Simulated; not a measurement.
# Ba2Be4Cl2Sb2, r2SCAN: a self-consistent calculation at fixed positions

Program: an electronic-structure code (development build), plane waves with its own PAW datasets. The cell is a known structure type with other elements put in, at an estimated volume. It was generated, and needn't be a real material.

## Input

Lengths are in Å, energies in eV and positions fractional. Keys for the starting density, mixing and convergence are left out.

```yaml
crystal:
  lattice:
    - [5.833036, 0.0, 0.0]
    - [2.916518, -6.379041, 0.0]
    - [0.0, 0.0, -5.49895]
  atoms:
    - { symbol: Ba, position: [0.8711, 0.2578, 0.75] }
    - { symbol: Ba, position: [0.1289, 0.7422, 0.25] }
    - { symbol: Be, position: [0.2839, 0.0, 0.0] }
    - { symbol: Be, position: [0.7161, 0.0, 0.5] }
    - { symbol: Be, position: [0.7161, 0.0, 0.0] }
    - { symbol: Be, position: [0.2839, 0.0, 0.5] }
    - { symbol: Cl, position: [0.2468, 0.5064, 0.75] }
    - { symbol: Cl, position: [0.7532, 0.4936, 0.25] }
    - { symbol: Sb, position: [0.5694, 0.8612, 0.75] }
    - { symbol: Sb, position: [0.4306, 0.1388, 0.25] }
kpoints:
  mp_grid: { grid: [4, 3, 4], shift: [0.5, 0.5, 0.0] }
magnetization:
  spin_polarized: false
scf:
  occupations: { method: cold, width: 0.2647 }
  lower_state_search: "off"
hamiltonian:
  pseudopotentials: { kind: paw }
  xc: r2scan
basis:
  ecutwfc: 500
```

## Result

- Free energy: -27462.4856 eV per cell, -2746.2486 eV per atom (its zero depends on the PAW datasets)
- Energy extrapolated to zero smearing: -27462.5082 eV per cell
- Valence electrons: 72
- k-points at the start of the run: 18
- Spin: not polarised

Electrons near each atom are the smooth valence density's integral over a sphere (radii in Å: Ba 1.40, Be 1.31, Cl 1.28, Sb 1.40). The spheres may overlap, only waves up to 11 Å⁻¹ are summed, and the values aren't ionic charges.

| Atom | Electrons |
|---|---|
| Ba 1 | 7.48 |
| Ba 2 | 7.48 |
| Be 3 | 2.55 |
| Be 4 | 2.55 |
| Be 5 | 2.55 |
| Be 6 | 2.55 |
| Cl 7 | 6.25 |
| Cl 8 | 6.25 |
| Sb 9 | 13.87 |
| Sb 10 | 13.87 |

Long-wave Fourier components of the smooth valence density, as its integral over the cell times exp(-iG·r), in electrons:

| h k l | d, Å | Re | Im |
|---|---|---|---|
| 0 1 0 | 6.379 | 10.2 | 0.00 |
| 1 0 0 | 5.305 | -13.9 | 0.00 |
| 1 1 0 | 5.305 | -13.9 | 0.00 |
| 0 1 1 | 4.165 | -6.79 | 0.00 |
| 0 1 -1 | 4.165 | 6.79 | 0.00 |
| 1 0 1 | 3.818 | -6.72 | 0.00 |
| 1 0 -1 | 3.818 | 6.72 | 0.00 |
| 1 1 1 | 3.818 | 6.72 | 0.00 |
| 1 1 -1 | 3.818 | -6.72 | 0.00 |
| 1 2 0 | 3.436 | -12.6 | 0.00 |
| 1 -1 0 | 3.436 | -12.6 | 0.00 |
| 0 2 0 | 3.189 | 0.20 | 0.00 |
| 2 1 0 | 2.917 | 29.3 | 0.00 |
| 1 2 1 | 2.914 | 27.8 | 0.00 |

This state isn't known to be the ground state.
